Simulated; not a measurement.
# Rb4Al4, PBE: a self-consistent calculation at fixed positions

Program: an electronic-structure code (development build), plane waves with its own PAW datasets. The cell is a slab in vacuum. It was generated, and needn't be a real material.

## Input

Lengths are in Å, energies in eV and positions fractional. Keys for the starting density, mixing and convergence are left out.

```yaml
crystal:
  lattice:
    - [4.514554, 0.0, 0.0]
    - [2.285393, 3.922063, 0.0]
    - [0.0, 0.0, 23.295105]
  atoms:
    - { symbol: Rb, position: [0.957505, 0.142837, 0.043995] }
    - { symbol: Rb, position: [0.487597, 0.301641, 0.186732] }
    - { symbol: Rb, position: [0.745606, 0.651473, 0.339883] }
    - { symbol: Rb, position: [0.014548, 0.099278, 0.507018] }
    - { symbol: Al, position: [0.747209, 0.775688, 0.116265] }
    - { symbol: Al, position: [0.00113, 0.020223, 0.26771] }
    - { symbol: Al, position: [0.36936, 0.573555, 0.443487] }
    - { symbol: Al, position: [0.579646, 0.747256, 0.585147] }
kpoints:
  mp_grid: { grid: [5, 5, 1], shift: [0.0, 0.0, 0.0] }
magnetization:
  spin_polarized: false
scf:
  occupations: { method: fermi_dirac }
  lower_state_search: "off"
hamiltonian:
  pseudopotentials: { kind: paw }
  xc: pbe
basis:
  ecutwfc: 420
```

## Result

- Free energy: -15207.6177 eV per cell, -1900.9522 eV per atom (its zero depends on the PAW datasets)
- Energy extrapolated to zero smearing: -15207.4836 eV per cell
- Valence electrons: 48
- k-points at the start of the run: 13
- Spin: not polarised

Electrons near each atom are the smooth valence density's integral over a sphere (radii in Å: Rb 1.40, Al 1.40). The spheres may overlap, only waves up to 11 Å⁻¹ are summed, and the values aren't ionic charges.

| Atom | Electrons |
|---|---|
| Rb 1 | 7.52 |
| Rb 2 | 7.61 |
| Rb 3 | 7.54 |
| Rb 4 | 7.62 |
| Al 5 | 1.91 |
| Al 6 | 1.82 |
| Al 7 | 1.83 |
| Al 8 | 1.64 |

Long-wave Fourier components of the smooth valence density, as its integral over the cell times exp(-iG·r), in electrons:

| h k l | d, Å | Re | Im |
|---|---|---|---|
| 0 0 1 | 23.295 | -5.08 | -22.1 |
| 0 0 2 | 11.648 | 6.99 | -6.36 |
| 0 0 3 | 7.765 | -3.74 | -2.34 |
| 0 0 4 | 5.824 | 4.53 | -6.90 |
| 0 0 5 | 4.659 | -1.76 | 2.24 |
| 1 1 0 | 3.925 | 5.92 | -5.23 |
| 0 1 0 | 3.922 | 3.12 | -5.55 |
| 1 0 0 | 3.901 | 4.43 | 6.68 |
| 0 0 6 | 3.882 | 11.1 | -9.30 |
| 1 1 1 | 3.870 | 3.35 | 5.30 |
| 1 1 -1 | 3.870 | -0.41 | 4.20 |
| 0 1 1 | 3.868 | -0.79 | -3.08 |
| 0 1 -1 | 3.868 | 2.53 | -8.42 |
| 1 0 1 | 3.847 | 3.80 | 2.50 |

This state isn't known to be the ground state.
